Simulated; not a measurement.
# SnH6K2O6, LDA: a self-consistent calculation at fixed positions

Program: an electronic-structure code (development build), plane waves with its own PAW datasets. The cell is a slab in vacuum. It was generated, and needn't be a real material.

## Input

Lengths are in Å, energies in eV and positions fractional. Keys for the starting density, mixing and convergence are left out.

```yaml
crystal:
  lattice:
    - [5.59996, 0.0, 0.0]
    - [2.14185, 5.202186, 0.0]
    - [0.0, 0.0, 21.1420587]
  atoms:
    - { symbol: Sn, position: [0.021065, 0.021154, 0.40204221] }
    - { symbol: H, position: [0.455895, 0.891305, 0.46192039] }
    - { symbol: H, position: [0.420175, 0.596614, 0.59538558] }
    - { symbol: H, position: [0.886603, 0.336053, 0.49275567] }
    - { symbol: H, position: [0.836555, 0.415974, 0.58659561] }
    - { symbol: H, position: [0.793853, 0.725234, 0.45202827] }
    - { symbol: H, position: [0.374192, 0.94023, 0.55765349] }
    - { symbol: K, position: [0.351879, 0.407945, 0.47004252] }
    - { symbol: K, position: [0.889072, 0.912405, 0.56725288] }
    - { symbol: O, position: [0.259065, 0.914296, 0.46790381] }
    - { symbol: O, position: [0.494602, 0.403722, 0.58989485] }
    - { symbol: O, position: [0.832655, 0.379763, 0.44737655] }
    - { symbol: O, position: [0.977719, 0.433545, 0.56966912] }
    - { symbol: O, position: [0.755355, 0.892598, 0.44746693] }
    - { symbol: O, position: [0.385445, 0.950251, 0.59795779] }
kpoints:
  mp_grid: { grid: [4, 4, 1], shift: [0.0, 0.5, 0.0] }
magnetization:
  spin_polarized: false
scf:
  occupations: { method: fermi_dirac, width: 0.0519 }
  lower_state_search: "off"
hamiltonian:
  pseudopotentials: { kind: paw }
  xc: lda
efield:
  axis: 3
  dipole_correction: true
basis:
  ecutwfc: 420
```

## Result

- Free energy: -12293.5691 eV per cell, -819.5713 eV per atom (its zero depends on the PAW datasets)
- Energy extrapolated to zero smearing: -12293.5192 eV per cell
- Valence electrons: 74
- k-points at the start of the run: 8
- Spin: not polarised

Electrons near each atom are the smooth valence density's integral over a sphere (radii in Å: Sn 1.40, H 0.66, K 1.40, O 0.95). The spheres may overlap, only waves up to 11 Å⁻¹ are summed, and the values aren't ionic charges.

| Atom | Electrons |
|---|---|
| Sn 1 | 12.64 |
| H 2 | 0.82 |
| H 3 | 0.94 |
| H 4 | 0.95 |
| H 5 | 1.22 |
| H 6 | 1.29 |
| H 7 | 1.40 |
| K 8 | 7.86 |
| K 9 | 7.86 |
| O 10 | 5.84 |
| O 11 | 5.56 |
| O 12 | 5.77 |
| O 13 | 5.69 |
| O 14 | 5.90 |
| O 15 | 5.70 |

Long-wave Fourier components of the smooth valence density, as its integral over the cell times exp(-iG·r), in electrons:

| h k l | d, Å | Re | Im |
|---|---|---|---|
| 0 0 1 | 21.142 | -65.9 | -0.95 |
| 0 0 2 | 10.571 | 44.8 | 2.00 |
| 0 0 3 | 7.047 | -17.9 | -3.53 |
| 0 0 4 | 5.285 | -6.10 | 5.99 |
| 0 1 0 | 5.202 | 11.5 | -2.01 |
| 1 0 0 | 5.178 | 9.97 | -0.08 |
| 0 1 1 | 5.051 | -9.83 | -4.25 |
| 0 1 -1 | 5.051 | -8.40 | 7.65 |
| 1 0 1 | 5.030 | -7.77 | -7.70 |
| 1 0 -1 | 5.030 | -9.21 | 7.56 |
| 0 1 2 | 4.668 | 4.34 | 8.53 |
| 0 1 -2 | 4.668 | 2.05 | -10.3 |
| 1 1 0 | 4.664 | 9.77 | -2.35 |
| 1 0 2 | 4.650 | 3.57 | 11.7 |

This state isn't known to be the ground state.
